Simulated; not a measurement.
# Pt2Cs4Cl12, r2SCAN: a self-consistent calculation at fixed positions

Program: an electronic-structure code (development build), plane waves with its own PAW datasets. The cell is strained, with displaced atoms. It was generated, and needn't be a real material.

## Input

Lengths are in Å, energies in eV and positions fractional. Keys for the starting density, mixing and convergence are left out.

```yaml
crystal:
  lattice:
    - [-5.066211, 0.025103, 5.06729]
    - [5.048833, 0.022345, 5.049911]
    - [-0.002757, 10.045277, 0.047448]
  atoms:
    - { symbol: Pt, position: [0.033103, 0.008001, 0.003573] }
    - { symbol: Pt, position: [0.500402, 0.501834, 0.498949] }
    - { symbol: Cs, position: [0.990112, 0.492515, 0.257822] }
    - { symbol: Cs, position: [0.511868, 0.985384, 0.745176] }
    - { symbol: Cs, position: [0.985361, 0.476615, 0.738924] }
    - { symbol: Cs, position: [0.495617, 0.986958, 0.230881] }
    - { symbol: Cl, position: [0.257975, 0.722102, 0.487026] }
    - { symbol: Cl, position: [0.763911, 0.210042, 0.006778] }
    - { symbol: Cl, position: [0.987284, 0.990587, 0.213158] }
    - { symbol: Cl, position: [0.479352, 0.493014, 0.728084] }
    - { symbol: Cl, position: [0.207449, 0.790444, 0.014112] }
    - { symbol: Cl, position: [0.737099, 0.241694, 0.51737] }
    - { symbol: Cl, position: [0.999072, 0.979095, 0.788765] }
    - { symbol: Cl, position: [0.502939, 0.474569, 0.269899] }
    - { symbol: Cl, position: [0.219009, 0.226651, 0.987794] }
    - { symbol: Cl, position: [0.760225, 0.738774, 0.511166] }
    - { symbol: Cl, position: [0.264999, 0.26121, 0.494801] }
    - { symbol: Cl, position: [0.75485, 0.787071, 0.006841] }
kpoints:
  mp_grid: { grid: [3, 3, 2], shift: [0.5, 0.0, 0.0] }
magnetization:
  spin_polarized: false
scf:
  occupations: { method: fermi_dirac }
  lower_state_search: "off"
hamiltonian:
  pseudopotentials: { kind: paw }
  xc: r2scan
basis:
  ecutwfc: 500
```

## Result

- Free energy: -60842.8877 eV per cell, -3380.1604 eV per atom (its zero depends on the PAW datasets)
- Energy extrapolated to zero smearing: -60842.8838 eV per cell
- Valence electrons: 156
- k-points at the start of the run: 10
- Spin: not polarised

Electrons near each atom are the smooth valence density's integral over a sphere (radii in Å: Pt 1.40, Cs 1.40, Cl 1.28). The spheres may overlap, only waves up to 11 Å⁻¹ are summed, and the values aren't ionic charges.

| Atom | Electrons |
|---|---|
| Pt 1 | 18.02 |
| Pt 2 | 16.93 |
| Cs 3 | 6.69 |
| Cs 4 | 6.69 |
| Cs 5 | 6.70 |
| Cs 6 | 6.70 |
| Cl 7 | 6.21 |
| Cl 8 | 6.26 |
| Cl 9 | 6.45 |
| Cl 10 | 6.26 |
| Cl 11 | 6.66 |
| Cl 12 | 6.17 |
| Cl 13 | 6.39 |
| Cl 14 | 6.26 |
| Cl 15 | 6.52 |
| Cl 16 | 6.16 |
| Cl 17 | 6.18 |
| Cl 18 | 6.21 |

Long-wave Fourier components of the smooth valence density, as the integral over the cell of the density times exp(-iG·r), in electrons:

| h k l | d, Å | Re | Im |
|---|---|---|---|
| 0 0 1 | 10.045 | 1.20 | -0.69 |
| 1 0 0 | 7.165 | 2.21 | -1.52 |
| 0 1 0 | 7.141 | 3.86 | -1.04 |
| 1 0 1 | 5.853 | 36.8 | -2.88 |
| 0 1 1 | 5.837 | 43.9 | -0.72 |
| 1 0 -1 | 5.814 | 38.5 | -2.31 |
| 0 1 -1 | 5.803 | 42.0 | -0.05 |
| 1 1 0 | 5.058 | 27.7 | -0.68 |
| 1 -1 0 | 5.058 | 28.5 | -1.08 |
| 0 0 2 | 5.022 | 29.1 | -4.23 |
| 1 1 1 | 4.535 | 1.42 | -6.13 |
| 1 -1 1 | 4.518 | 0.23 | -1.72 |
| 1 -1 -1 | 4.516 | 3.43 | -2.65 |
| 1 1 -1 | 4.501 | 1.01 | -3.57 |

This state isn't known to be the ground state.
